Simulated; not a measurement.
# LaRu2Si2, PBE: a self-consistent calculation at fixed positions

Program: an electronic-structure code (development build), plane waves with its own PAW datasets. The cell is strained, with displaced atoms. It was generated, and needn't be a real material.

## Input

Lengths are in Å, energies in eV and positions fractional. Keys for the starting density, mixing and convergence are left out.

```yaml
crystal:
  lattice:
    - [0.000393, 4.183166, -0.023331]
    - [4.296558, 0.000393, -0.016813]
    - [2.1683, 2.119289, -5.071694]
  atoms:
    - { symbol: La, position: [0.016917, 0.973163, 0.010571] }
    - { symbol: Ru, position: [0.721443, 0.234697, 0.504772], spin: 2, spin_axis: [0.61211, 0.71079, -0.34654] }
    - { symbol: Ru, position: [0.252496, 0.731553, 0.50022], spin: 2, spin_axis: [-0.7153, 0.55392, -0.42606] }
    - { symbol: Si, position: [0.384706, 0.369844, 0.250552] }
    - { symbol: Si, position: [0.628347, 0.65113, 0.751187] }
kpoints:
  mp_grid: { grid: [5, 5, 4], shift: [0.5, 0.5, 0.5] }
magnetization:
  noncollinear: true
  spin_orbit: false
scf:
  occupations: { method: gaussian, width: 0.0354 }
hamiltonian:
  pseudopotentials: { kind: paw }
  xc: pbe
basis:
  ecutwfc: 420
```

## Result

- Free energy: -19282.8896 eV per cell, -3856.5779 eV per atom (its zero depends on the PAW datasets)
- Energy extrapolated to zero smearing: -19282.8890 eV per cell
- Valence electrons: 51
- k-points at the start of the run: 50
- Spin: spinor wavefunctions, with every site's spin moment under 0.01 μB

Electrons near each atom are the smooth valence density's integral over a sphere (radii in Å: La 1.40, Ru 1.40, Si 1.40). The spheres may overlap, only waves up to 11 Å⁻¹ are summed, and the values aren't ionic charges.

| Atom | Electrons |
|---|---|
| La 1 | 8.24 |
| Ru 2 | 15.31 |
| Ru 3 | 15.26 |
| Si 4 | 3.75 |
| Si 5 | 3.76 |

Long-wave Fourier components of the smooth valence density, as its integral over the cell times exp(-iG·r), in electrons:

| h k l | d, Å | Re | Im |
|---|---|---|---|
| 0 0 1 | 5.051 | -19.2 | -0.08 |
| 0 1 1 | 3.965 | 3.45 | 0.89 |
| 0 1 0 | 3.943 | 3.15 | 1.13 |
| 1 0 1 | 3.880 | 5.04 | -0.75 |
| 1 0 0 | 3.850 | 0.74 | -0.70 |
| 1 1 1 | 2.997 | -12.9 | -3.63 |
| 1 -1 0 | 2.997 | -13.2 | -0.56 |
| 0 1 2 | 2.661 | 3.44 | -0.01 |
| 0 1 -1 | 2.640 | 4.04 | 0.65 |
| 1 0 2 | 2.637 | 2.85 | -0.85 |
| 1 0 -1 | 2.609 | 5.82 | 0.02 |
| 1 1 2 | 2.593 | 19.4 | 2.40 |
| 1 -1 1 | 2.580 | 19.0 | -1.64 |
| 1 -1 -1 | 2.575 | 19.3 | -0.74 |

This state isn't known to be the ground state.
